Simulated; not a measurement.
# Ba2Re2F8, a composed functional: a self-consistent calculation at fixed positions

Program: an electronic-structure code (development build), plane waves with its own PAW datasets. The cell is disordered. It was generated, and needn't be a real material.

## Input

Lengths are in Å, energies in eV and positions fractional. Keys for the starting density, mixing and convergence are left out.

```yaml
crystal:
  lattice:
    - [4.883918, -0.197167, 0.063483]
    - [1.100864, 6.06103, -0.577151]
    - [-0.377071, 0.659244, 5.492756]
  atoms:
    - { symbol: Ba, position: [0.243887, 0.570382, 0.095121] }
    - { symbol: Ba, position: [0.797026, 0.486668, 0.568353] }
    - { symbol: Re, position: [0.234238, 0.055215, 0.876111] }
    - { symbol: Re, position: [0.575368, 0.946564, 0.301538] }
    - { symbol: F, position: [0.669647, 0.267205, 0.186814] }
    - { symbol: F, position: [0.071405, 0.929683, 0.315356] }
    - { symbol: F, position: [0.64339, 0.811195, 0.886671] }
    - { symbol: F, position: [0.890368, 0.982418, 0.623893] }
    - { symbol: F, position: [0.758245, 0.461322, 0.031204] }
    - { symbol: F, position: [0.081182, 0.189016, 0.318149] }
    - { symbol: F, position: [0.3621, 0.746421, 0.690868] }
    - { symbol: F, position: [0.344873, 0.351603, 0.701698] }
kpoints:
  mp_grid: { grid: [4, 3, 3], shift: [0.0, 0.0, 0.0] }
magnetization:
  spin_polarized: false
scf:
  occupations: { method: fermi_dirac }
  lower_state_search: "off"
hamiltonian:
  pseudopotentials: { kind: paw }
  xc: { exchange: r2scan, correlation: pbe }
basis:
  ecutwfc: 500
```

## Result

- Free energy: -40150.1960 eV per cell, -3345.8497 eV per atom (its zero depends on the PAW datasets)
- Energy extrapolated to zero smearing: -40150.1079 eV per cell
- Valence electrons: 106
- k-points at the start of the run: 19
- Spin: not polarised

Electrons near each atom are the smooth valence density's integral over a sphere (radii in Å: Ba 1.40, Re 1.40, F 0.96). The spheres may overlap, only waves up to 11 Å⁻¹ are summed, and the values aren't ionic charges.

| Atom | Electrons |
|---|---|
| Ba 1 | 7.46 |
| Ba 2 | 7.42 |
| Re 3 | 13.13 |
| Re 4 | 13.12 |
| F 5 | 6.80 |
| F 6 | 6.79 |
| F 7 | 6.74 |
| F 8 | 6.73 |
| F 9 | 6.84 |
| F 10 | 6.80 |
| F 11 | 6.78 |
| F 12 | 6.75 |

Long-wave Fourier components of the smooth valence density, as its integral over the cell times exp(-iG·r), in electrons:

| h k l | d, Å | Re | Im |
|---|---|---|---|
| 0 1 0 | 6.128 | 16.2 | -0.92 |
| 0 0 1 | 5.534 | 3.92 | -2.15 |
| 1 0 0 | 4.833 | -5.28 | -1.42 |
| 0 1 1 | 4.149 | -12.7 | -5.97 |
| 1 1 0 | 4.078 | 1.17 | -14.4 |
| 0 1 -1 | 4.066 | 0.70 | 4.58 |
| 1 0 -1 | 3.758 | -17.4 | 1.25 |
| 1 -1 0 | 3.563 | 4.91 | 0.70 |
| 1 0 1 | 3.533 | 3.84 | -5.47 |
| 1 1 -1 | 3.346 | -6.77 | -4.41 |
| 1 1 1 | 3.224 | -0.97 | -9.06 |
| 1 -1 -1 | 3.078 | -4.22 | -20.1 |
| 0 2 0 | 3.064 | 11.7 | 12.0 |
| 1 -1 1 | 2.920 | -3.87 | 3.97 |

This state isn't known to be the ground state.
